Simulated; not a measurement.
# Ba8Zn8S8O7, PBE: a self-consistent calculation at fixed positions

Program: an electronic-structure code (development build), plane waves with its own PAW datasets. The cell is a crystal's, with a point defect. It was generated, and needn't be a real material.

## Input

Lengths are in Å, energies in eV and positions fractional. Keys for the starting density, mixing and convergence are left out.

```yaml
crystal:
  lattice:
    - [7.690893, -0.047793, 0.009215]
    - [1.961489, -6.584097, 0.104428]
    - [-0.014228, 0.194411, -12.34529]
  atoms:
    - { symbol: Ba, position: [0.192528, 0.20977, 0.38374] }
    - { symbol: Ba, position: [0.191077, 0.208511, 0.872173] }
    - { symbol: Ba, position: [0.699407, 0.234858, 0.370868] }
    - { symbol: Ba, position: [0.689672, 0.219071, 0.87787] }
    - { symbol: Ba, position: [0.298179, 0.784495, 0.12903] }
    - { symbol: Ba, position: [0.304612, 0.785479, 0.612188] }
    - { symbol: Ba, position: [0.832523, 0.782323, 0.109645] }
    - { symbol: Ba, position: [0.815418, 0.804723, 0.631161] }
    - { symbol: Zn, position: [0.051227, 0.805344, 0.382183] }
    - { symbol: Zn, position: [0.052133, 0.803877, 0.868106] }
    - { symbol: Zn, position: [0.531286, 0.806989, 0.377331] }
    - { symbol: Zn, position: [0.548112, 0.821911, 0.874029] }
    - { symbol: Zn, position: [0.451766, 0.216917, 0.137475] }
    - { symbol: Zn, position: [0.450636, 0.205358, 0.633152] }
    - { symbol: Zn, position: [0.945429, 0.191146, 0.120753] }
    - { symbol: Zn, position: [0.94038, 0.202181, 0.621826] }
    - { symbol: S, position: [0.364763, 0.590795, 0.383115] }
    - { symbol: S, position: [0.338689, 0.592825, 0.876227] }
    - { symbol: S, position: [0.848137, 0.613436, 0.372004] }
    - { symbol: S, position: [0.83751, 0.602673, 0.876835] }
    - { symbol: S, position: [0.153689, 0.382944, 0.120771] }
    - { symbol: S, position: [0.150854, 0.380299, 0.622469] }
    - { symbol: S, position: [0.649302, 0.398201, 0.133295] }
    - { symbol: S, position: [0.638191, 0.390015, 0.621806] }
    - { symbol: O, position: [0.021621, 0.010543, 0.005993] }
    - { symbol: O, position: [0.011346, 0.992047, 0.501567] }
    - { symbol: O, position: [0.490896, 0.007889, 0.504015] }
    - { symbol: O, position: [0.994829, 0.011033, 0.256402] }
    - { symbol: O, position: [0.992715, 0.000524, 0.74546] }
    - { symbol: O, position: [0.494187, 0.975973, 0.243928] }
    - { symbol: O, position: [0.506505, 0.00189, 0.755143] }
kpoints:
  mp_grid: { grid: [3, 3, 2], shift: [0.0, 0.5, 0.0] }
magnetization:
  spin_polarized: false
scf:
  occupations: { method: fermi_dirac }
  lower_state_search: "off"
hamiltonian:
  pseudopotentials: { kind: paw }
  xc: pbe
total_charge: -1
basis:
  ecutwfc: 420
```

## Result

- Free energy: -85360.3372 eV per cell, -2753.5593 eV per atom (its zero depends on the PAW datasets)
- Energy extrapolated to zero smearing: -85360.2628 eV per cell
- Valence electrons: 267
- k-points at the start of the run: 10
- Spin: not polarised

Electrons near each atom are the smooth valence density's integral over a sphere (radii in Å: Ba 1.40, Zn 1.40, S 1.32, O 0.95). The spheres may overlap, only waves up to 11 Å⁻¹ are summed, and the values aren't ionic charges.

| Atom | Electrons |
|---|---|
| Ba 1 | 7.44 |
| Ba 2 | 7.44 |
| Ba 3 | 7.42 |
| Ba 4 | 7.42 |
| Ba 5 | 7.42 |
| Ba 6 | 7.40 |
| Ba 7 | 7.40 |
| Ba 8 | 7.42 |
| Zn 9 | 11.69 |
| Zn 10 | 11.50 |
| Zn 11 | 11.66 |
| Zn 12 | 11.56 |
| Zn 13 | 11.50 |
| Zn 14 | 11.76 |
| Zn 15 | 11.87 |
| Zn 16 | 11.66 |
| S 17 | 5.47 |
| S 18 | 5.38 |
| S 19 | 5.40 |
| S 20 | 5.41 |
| S 21 | 5.44 |
| S 22 | 5.46 |
| S 23 | 5.46 |
| S 24 | 5.48 |
| O 25 | 5.68 |
| O 26 | 5.69 |
| O 27 | 5.64 |
| O 28 | 5.63 |
| O 29 | 5.65 |
| O 30 | 5.61 |
| O 31 | 5.66 |

Long-wave Fourier components of the smooth valence density, as its integral over the cell times exp(-iG·r), in electrons:

| h k l | d, Å | Re | Im |
|---|---|---|---|
| 0 0 1 | 12.341 | -7.23 | 0.92 |
| 1 0 0 | 7.357 | 6.18 | -2.39 |
| 0 1 0 | 6.569 | 49.8 | -2.70 |
| 1 0 1 | 6.338 | 4.86 | 2.29 |
| 1 0 -1 | 6.301 | 7.60 | 1.45 |
| 0 0 2 | 6.170 | -4.37 | -0.35 |
| 0 1 -1 | 5.876 | -5.72 | -2.87 |
| 1 1 0 | 5.814 | 10.5 | 0.45 |
| 0 1 1 | 5.725 | -5.26 | 2.04 |
| 1 1 -1 | 5.305 | 6.35 | 4.79 |
| 1 1 1 | 5.215 | -1.29 | -2.38 |
| 1 0 2 | 4.744 | 9.63 | -4.09 |
| 1 0 -2 | 4.712 | 7.77 | -0.62 |
| 0 1 -2 | 4.569 | 44.9 | 1.66 |

This state isn't known to be the ground state.
